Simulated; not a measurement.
# Pt3Ce3Mg3, r2SCAN: a self-consistent calculation at fixed positions

Program: an electronic-structure code (development build), plane waves with its own PAW datasets. The cell is strained, with displaced atoms. It was generated, and needn't be a real material.

## Input

Lengths are in Å, energies in eV and positions fractional. Keys for the starting density, mixing and convergence are left out.

```yaml
crystal:
  lattice:
    - [7.513677, 0.036262, -0.018288]
    - [-3.725435, 6.570329, -0.126975]
    - [-0.010023, -0.086147, 4.168851]
  atoms:
    - { symbol: Pt, position: [0.007941, 0.010668, 0.015075] }
    - { symbol: Ce, position: [0.417159, 0.988296, 0.997174] }
    - { symbol: Ce, position: [0.626281, 0.612607, 0.966742] }
    - { symbol: Ce, position: [0.990144, 0.435888, 0.066991] }
    - { symbol: Mg, position: [0.79306, 0.016543, 0.479644] }
    - { symbol: Mg, position: [0.242581, 0.250032, 0.483937] }
    - { symbol: Mg, position: [0.036446, 0.796352, 0.452805] }
    - { symbol: Pt, position: [0.615772, 0.306877, 0.485408] }
    - { symbol: Pt, position: [0.303329, 0.662231, 0.504955] }
kpoints:
  mp_grid: { grid: [3, 3, 4], shift: [0.5, 0.5, 0.0] }
magnetization:
  spin_polarized: false
scf:
  occupations: { method: gaussian, width: 0.0923 }
  lower_state_search: standard
hamiltonian:
  pseudopotentials: { kind: paw }
  xc: r2scan
basis:
  ecutwfc: 500
```

## Result

- Free energy: -63165.3441 eV per cell, -7018.3716 eV per atom (its zero depends on the PAW datasets)
- Energy extrapolated to zero smearing: -63165.3119 eV per cell
- Valence electrons: 120
- k-points at the start of the run: 19
- Spin: not polarised

Electrons near each atom are the smooth valence density's integral over a sphere (radii in Å: Pt 1.40, Ce 1.40, Mg 1.40). The spheres may overlap, only waves up to 11 Å⁻¹ are summed, and the values aren't ionic charges.

| Atom | Electrons |
|---|---|
| Pt 1 | 17.13 |
| Ce 2 | 9.32 |
| Ce 3 | 9.27 |
| Ce 4 | 9.33 |
| Mg 5 | 9.11 |
| Mg 6 | 9.13 |
| Mg 7 | 9.22 |
| Pt 8 | 17.05 |
| Pt 9 | 17.06 |

Long-wave Fourier components of the smooth valence density, as its integral over the cell times exp(-iG·r), in electrons:

| h k l | d, Å | Re | Im |
|---|---|---|---|
| 0 1 0 | 6.584 | 7.18 | -0.61 |
| 1 0 0 | 6.553 | 5.06 | -5.09 |
| 1 -1 0 | 6.500 | 3.19 | -3.73 |
| 0 0 1 | 4.166 | -17.5 | -7.73 |
| 1 1 0 | 3.806 | 25.9 | 8.56 |
| 1 -2 0 | 3.775 | 25.4 | 5.44 |
| 2 -1 0 | 3.757 | 22.7 | 9.52 |
| 0 1 -1 | 3.588 | 12.5 | 4.90 |
| 1 0 -1 | 3.555 | 12.7 | 12.6 |
| 1 -1 1 | 3.534 | 9.39 | 1.62 |
| 1 -1 -1 | 3.482 | 12.6 | -0.77 |
| 1 0 1 | 3.477 | 12.6 | 0.10 |
| 0 1 1 | 3.457 | 8.33 | 2.27 |
| 0 2 0 | 3.292 | 0.76 | -2.50 |

This state isn't known to be the ground state.
